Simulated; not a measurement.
# Dy2Co2IC, LDA: a self-consistent calculation at fixed positions

Program: an electronic-structure code (development build), plane waves with its own PAW datasets. The cell is a known structure type with other elements put in, then strained and with its atoms displaced. It was generated, and needn't be a real material.

## Input

Lengths are in Å, energies in eV and positions fractional. Keys for the starting density, mixing and convergence are left out.

```yaml
crystal:
  lattice:
    - [-2.118264, 3.233164, 4.678696]
    - [4.188707, -0.023477, -0.005298]
    - [2.082299, 3.204371, -4.675057]
  atoms:
    - { symbol: Dy, position: [0.283828, 0.769553, 0.682096] }
    - { symbol: Dy, position: [0.68424, 0.19537, 0.297385] }
    - { symbol: Co, position: [0.804472, 0.47404, 0.790971] }
    - { symbol: Co, position: [0.20152, 0.516122, 0.188142] }
    - { symbol: I, position: [0.990015, 0.97701, 0.996779] }
    - { symbol: C, position: [0.510059, 0.510555, 0.502105] }
kpoints:
  mp_grid: { grid: [4, 5, 4], shift: [0.5, 0.5, 0.5] }
magnetization:
  spin_polarized: false
scf:
  occupations: { method: fermi_dirac }
  lower_state_search: "off"
hamiltonian:
  pseudopotentials: { kind: paw }
  xc: lda
basis:
  ecutwfc: 420
```

## Result

- Free energy: -38499.0228 eV per cell, -6416.5038 eV per atom (its zero depends on the PAW datasets)
- Energy extrapolated to zero smearing: -38498.1795 eV per cell
- Valence electrons: 95
- k-points at the start of the run: 40
- Spin: not polarised

Electrons near each atom are the smooth valence density's integral over a sphere (radii in Å: Dy 1.40, Co 1.39, I 1.40, C 1.06). The spheres may overlap, only waves up to 11 Å⁻¹ are summed, and the values aren't ionic charges.

| Atom | Electrons |
|---|---|
| Dy 1 | 17.83 |
| Dy 2 | 17.84 |
| Co 3 | 17.14 |
| Co 4 | 16.99 |
| I 5 | 15.32 |
| C 6 | 3.55 |

Long-wave Fourier components of the smooth valence density, as its integral over the cell times exp(-iG·r), in electrons:

| h k l | d, Å | Re | Im |
|---|---|---|---|
| 1 0 0 | 5.305 | 9.99 | -0.12 |
| 0 0 1 | 5.299 | 8.38 | 0.19 |
| 1 0 -1 | 4.674 | 21.3 | -3.03 |
| 1 -1 -1 | 3.826 | -6.21 | 1.03 |
| 0 1 0 | 3.819 | -12.2 | 1.83 |
| 1 -1 0 | 3.529 | -26.0 | -0.04 |
| 0 1 1 | 3.493 | -18.5 | -3.68 |
| 1 0 1 | 3.219 | 18.5 | 4.08 |
| 2 -1 -1 | 2.820 | 18.7 | 1.44 |
| 0 1 -1 | 2.813 | 20.9 | 2.37 |
| 2 0 -1 | 2.806 | 35.0 | 3.17 |
| 1 0 -2 | 2.804 | 35.7 | -1.47 |
| 1 -1 -2 | 2.800 | 23.6 | -2.57 |
| 1 1 0 | 2.796 | 26.9 | 5.93 |

This state isn't known to be the ground state.
